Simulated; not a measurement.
# Mg4Te8, PBE: a self-consistent calculation at fixed positions

Program: an electronic-structure code (development build), plane waves with its own PAW datasets. The cell is a slab in vacuum. It was generated, and needn't be a real material.

## Input

Lengths are in Å, energies in eV and positions fractional. Keys for the starting density, mixing and convergence are left out.

```yaml
crystal:
  lattice:
    - [6.788, 0.0, 0.0]
    - [-0.307926, -9.962873, 0.0]
    - [0.0, 0.0, 15.427336]
  atoms:
    - { symbol: Mg, position: [0.008525, 0.181548, 0.119606] }
    - { symbol: Mg, position: [0.002444, 0.700157, 0.114136] }
    - { symbol: Mg, position: [0.518215, 0.943275, 0.276078] }
    - { symbol: Mg, position: [0.532588, 0.441122, 0.274848] }
    - { symbol: Te, position: [0.407001, 0.581278, 0.114333] }
    - { symbol: Te, position: [0.616297, 0.187429, 0.054984] }
    - { symbol: Te, position: [0.118997, 0.936773, 0.035598] }
    - { symbol: Te, position: [0.911147, 0.056281, 0.279385] }
    - { symbol: Te, position: [0.618865, 0.817813, 0.12643] }
    - { symbol: Te, position: [0.422527, 0.194778, 0.18781] }
    - { symbol: Te, position: [0.896766, 0.447032, 0.202802] }
    - { symbol: Te, position: [0.144782, 0.830023, 0.274802] }
kpoints:
  mp_grid: { grid: [3, 2, 1], shift: [0.5, 0.5, 0.0] }
magnetization:
  spin_polarized: false
scf:
  occupations: { method: fermi_dirac }
  lower_state_search: "off"
hamiltonian:
  pseudopotentials: { kind: paw }
  xc: pbe
basis:
  ecutwfc: 420
```

## Result

- Free energy: -63535.7342 eV per cell, -5294.6445 eV per atom (its zero depends on the PAW datasets)
- Energy extrapolated to zero smearing: -63535.5708 eV per cell
- Valence electrons: 168
- k-points at the start of the run: 3
- Spin: not polarised

Electrons near each atom are the smooth valence density's integral over a sphere (radii in Å: Mg 1.40, Te 1.40). The spheres may overlap, only waves up to 11 Å⁻¹ are summed, and the values aren't ionic charges.

| Atom | Electrons |
|---|---|
| Mg 1 | 8.84 |
| Mg 2 | 8.86 |
| Mg 3 | 8.90 |
| Mg 4 | 8.76 |
| Te 5 | 14.07 |
| Te 6 | 14.21 |
| Te 7 | 14.04 |
| Te 8 | 14.10 |
| Te 9 | 14.10 |
| Te 10 | 14.29 |
| Te 11 | 14.11 |
| Te 12 | 14.09 |

Long-wave Fourier components of the smooth valence density, as its integral over the cell times exp(-iG·r), in electrons:

| h k l | d, Å | Re | Im |
|---|---|---|---|
| 0 0 1 | 15.427 | 69.4 | -123 |
| 0 1 0 | 9.963 | 26.4 | 2.28 |
| 0 1 1 | 8.369 | 9.20 | -13.2 |
| 0 1 -1 | 8.369 | 6.75 | 13.9 |
| 0 0 2 | 7.714 | -39.6 | -66.0 |
| 1 0 0 | 6.785 | -2.17 | 2.11 |
| 1 0 1 | 6.211 | -1.37 | 1.65 |
| 1 0 -1 | 6.211 | -8.58 | -2.09 |
| 0 1 2 | 6.099 | 3.09 | 9.73 |
| 0 1 -2 | 6.099 | 2.91 | -5.02 |
| 1 -1 0 | 5.690 | -3.60 | -14.1 |
| 1 1 0 | 5.529 | 27.9 | 5.98 |
| 1 -1 1 | 5.339 | -7.58 | -3.16 |
| 1 -1 -1 | 5.339 | 5.66 | -9.51 |

This state isn't known to be the ground state.
